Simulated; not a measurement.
# SnLuPd, PBEsol: a self-consistent calculation at fixed positions

Program: an electronic-structure code (development build), plane waves with its own PAW datasets. The cell is a known structure type with other elements put in, at an estimated volume. It was generated, and needn't be a real material.

## Input

Lengths are in Å, energies in eV and positions fractional. Keys for the starting density, mixing and convergence are left out.

```yaml
crystal:
  lattice:
    - [0.0, 3.175798, 3.175798]
    - [3.175798, 0.0, 3.175798]
    - [3.175798, 3.175798, 0.0]
  atoms:
    - { symbol: Sn, position: [0.0, 0.0, 0.0] }
    - { symbol: Lu, position: [0.5, 0.5, 0.5] }
    - { symbol: Pd, position: [0.25, 0.25, 0.25] }
kpoints:
  mp_grid: { grid: [5, 5, 5], shift: [0.0, 0.0, 0.0] }
magnetization:
  spin_polarized: false
scf:
  occupations: { method: fermi_dirac, width: 0.0114 }
  lower_state_search: "off"
hamiltonian:
  pseudopotentials: { kind: paw }
  xc: pbesol
basis:
  ecutwfc: 420
```

## Result

- Free energy: -27470.4075 eV per cell, -9156.8025 eV per atom (its zero depends on the PAW datasets)
- Energy extrapolated to zero smearing: -27470.4064 eV per cell
- Valence electrons: 57
- k-points at the start of the run: 10
- Spin: not polarised

Electrons near each atom are the smooth valence density's integral over a sphere (radii in Å: Sn 1.40, Lu 1.40, Pd 1.40). The spheres may overlap, only waves up to 11 Å⁻¹ are summed, and the values aren't ionic charges.

| Atom | Electrons |
|---|---|
| Sn 1 | 12.47 |
| Lu 2 | 23.02 |
| Pd 3 | 17.60 |

Long-wave Fourier components of the smooth valence density, as the integral over the cell of the density times exp(-iG·r), in electrons:

| h k l | d, Å | Re | Im |
|---|---|---|---|
| 1 1 1 | 3.667 | -9.51 | 13.4 |
| 0 0 1 | 3.667 | -9.51 | -13.4 |
| 0 1 0 | 3.667 | -9.51 | -13.4 |
| 1 0 0 | 3.667 | -9.51 | -13.4 |
| 0 1 1 | 3.176 | 14.1 | 0.00 |
| 1 0 1 | 3.176 | 14.1 | 0.00 |
| 1 1 0 | 3.176 | 14.1 | 0.00 |
| 1 2 1 | 2.246 | 28.6 | 0.00 |
| 2 1 1 | 2.246 | 28.6 | 0.00 |
| 0 1 -1 | 2.246 | 28.6 | 0.00 |
| 1 0 -1 | 2.246 | 28.6 | 0.00 |
| 1 1 2 | 2.246 | 28.6 | 0.00 |
| 1 -1 0 | 2.246 | 28.6 | 0.00 |
| 0 1 2 | 1.915 | -7.11 | 6.79 |

This state isn't known to be the ground state.
